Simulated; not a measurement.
# LaSnAg, a composed functional: a self-consistent calculation at fixed positions

Program: an electronic-structure code (development build), plane waves with its own PAW datasets. The cell is a known structure type with other elements put in, then strained and with its atoms displaced. It was generated, and needn't be a real material.

## Input

Lengths are in Å, energies in eV and positions fractional. Keys for the starting density, mixing and convergence are left out.

```yaml
crystal:
  lattice:
    - [0.04061, 3.469215, 3.432227]
    - [3.509743, -0.034939, 3.507775]
    - [3.464739, 3.499759, 0.010065]
  atoms:
    - { symbol: La, position: [0.047276, 0.962347, 0.015524] }
    - { symbol: Sn, position: [0.238222, 0.22595, 0.267685] }
    - { symbol: Ag, position: [0.540269, 0.516555, 0.443847] }
kpoints:
  mp_grid: { grid: [3, 3, 3], shift: [0, 0, 0] }
magnetization:
  spin_polarized: false
scf:
  occupations: { method: fermi_dirac, width: 0.0341 }
hamiltonian:
  pseudopotentials: { kind: paw }
  xc: { exchange: pbe, correlation: pbe, exx: { coeff: 0.239 } }
basis:
  ecutwfc: 420
```

## Result

The hybrid ran on the mesh above. Its free energy and density were then corrected to a 5×5×5 mesh, by adding the change that a PBE run showed between the two meshes.

- Free energy: -19874.8645 eV per cell, -6624.9548 eV per atom (its zero depends on the PAW datasets)
- Valence electrons: 44
- k-points at the start of the run: 14
- Spin: not polarised

Electrons near each atom are the smooth valence density's integral over a sphere (radii in Å: La 1.40, Sn 1.40, Ag 1.40). The spheres may overlap, only waves up to 11 Å⁻¹ are summed, and the values aren't ionic charges.

| Atom | Electrons |
|---|---|
| La 1 | 8.23 |
| Sn 2 | 12.54 |
| Ag 3 | 18.08 |

Long-wave Fourier components of the smooth valence density, as the integral over the cell of the density times exp(-iG·r), in electrons:

| h k l | d, Å | Re | Im |
|---|---|---|---|
| 0 1 0 | 4.076 | -7.66 | -7.16 |
| 1 1 1 | 4.022 | -10.4 | 9.22 |
| 0 0 1 | 4.005 | -9.31 | -15.8 |
| 1 0 0 | 3.959 | -8.10 | -8.04 |
| 1 0 1 | 3.502 | 9.22 | -0.16 |
| 0 1 1 | 3.466 | 9.14 | 3.72 |
| 1 1 0 | 3.464 | 8.94 | -7.18 |
| 0 1 -1 | 2.486 | 18.7 | -2.13 |
| 1 2 1 | 2.481 | 19.8 | 0.81 |
| 1 -1 0 | 2.465 | 19.5 | -3.48 |
| 1 1 2 | 2.462 | 19.2 | 3.02 |
| 2 1 1 | 2.440 | 19.0 | -2.61 |
| 1 0 -1 | 2.420 | 17.6 | -5.30 |
| 1 -1 1 | 2.124 | -8.40 | -8.35 |

This state isn't known to be the ground state.
